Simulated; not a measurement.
# YNaSe2, r2SCAN: a self-consistent calculation at fixed positions

Program: an electronic-structure code (development build), plane waves with its own PAW datasets. The cell is a known structure type with other elements put in, at an estimated volume. It was generated, and needn't be a real material.

## Input

Lengths are in Å, energies in eV and positions fractional. Keys for the starting density, mixing and convergence are left out.

```yaml
crystal:
  lattice:
    - [4.093109, 0.0, 0.0]
    - [-2.046554, 3.544739, 0.0]
    - [-2.046554, 1.18158, 6.844237]
  atoms:
    - { symbol: "Y", position: [0.5, 0.5, 0.5] }
    - { symbol: Na, position: [0.0, 0.0, 0.0] }
    - { symbol: Se, position: [0.2426, 0.7574, 0.7278] }
    - { symbol: Se, position: [0.7574, 0.2426, 0.2722] }
kpoints:
  mp_grid: { grid: [5, 5, 3], shift: [0.0, 0.0, 0.0] }
magnetization:
  spin_polarized: false
scf:
  occupations: { method: fermi_dirac }
  lower_state_search: "off"
hamiltonian:
  pseudopotentials: { kind: paw }
  xc: r2scan
basis:
  ecutwfc: 500
```

## Result

- Free energy: -16312.5579 eV per cell, -4078.1395 eV per atom (its zero depends on the PAW datasets)
- Energy extrapolated to zero smearing: -16312.5579 eV per cell
- Valence electrons: 52
- k-points at the start of the run: 24
- Spin: not polarised

Electrons near each atom are the smooth valence density's integral over a sphere (radii in Å: Y 1.40, Na 1.40, Se 1.40). The spheres may overlap, only waves up to 11 Å⁻¹ are summed, and the values aren't ionic charges.

| Atom | Electrons |
|---|---|
| Y 1 | 8.78 |
| Na 2 | 8.25 |
| Se 3 | 15.20 |
| Se 4 | 15.20 |

Long-wave Fourier components of the smooth valence density, as its integral over the cell times exp(-iG·r), in electrons:

| h k l | d, Å | Re | Im |
|---|---|---|---|
| 0 0 1 | 6.844 | -4.98 | 0.00 |
| 1 0 0 | 3.493 | 2.10 | 0.00 |
| 0 1 0 | 3.493 | 2.10 | 0.00 |
| 1 -1 -1 | 3.493 | 2.10 | 0.00 |
| 0 0 2 | 3.422 | -9.87 | 0.00 |
| 1 0 -1 | 3.351 | -10.6 | 0.00 |
| 0 1 1 | 3.351 | -10.6 | 0.00 |
| 1 -1 0 | 3.351 | -10.6 | 0.00 |
| 1 0 1 | 2.917 | 32.8 | 0.00 |
| 1 -1 -2 | 2.917 | 32.8 | 0.00 |
| 0 1 -1 | 2.917 | 32.8 | 0.00 |
| 0 1 2 | 2.683 | 6.49 | 0.00 |
| 1 0 -2 | 2.683 | 6.49 | 0.00 |
| 1 -1 1 | 2.683 | 6.49 | 0.00 |

This state isn't known to be the ground state.
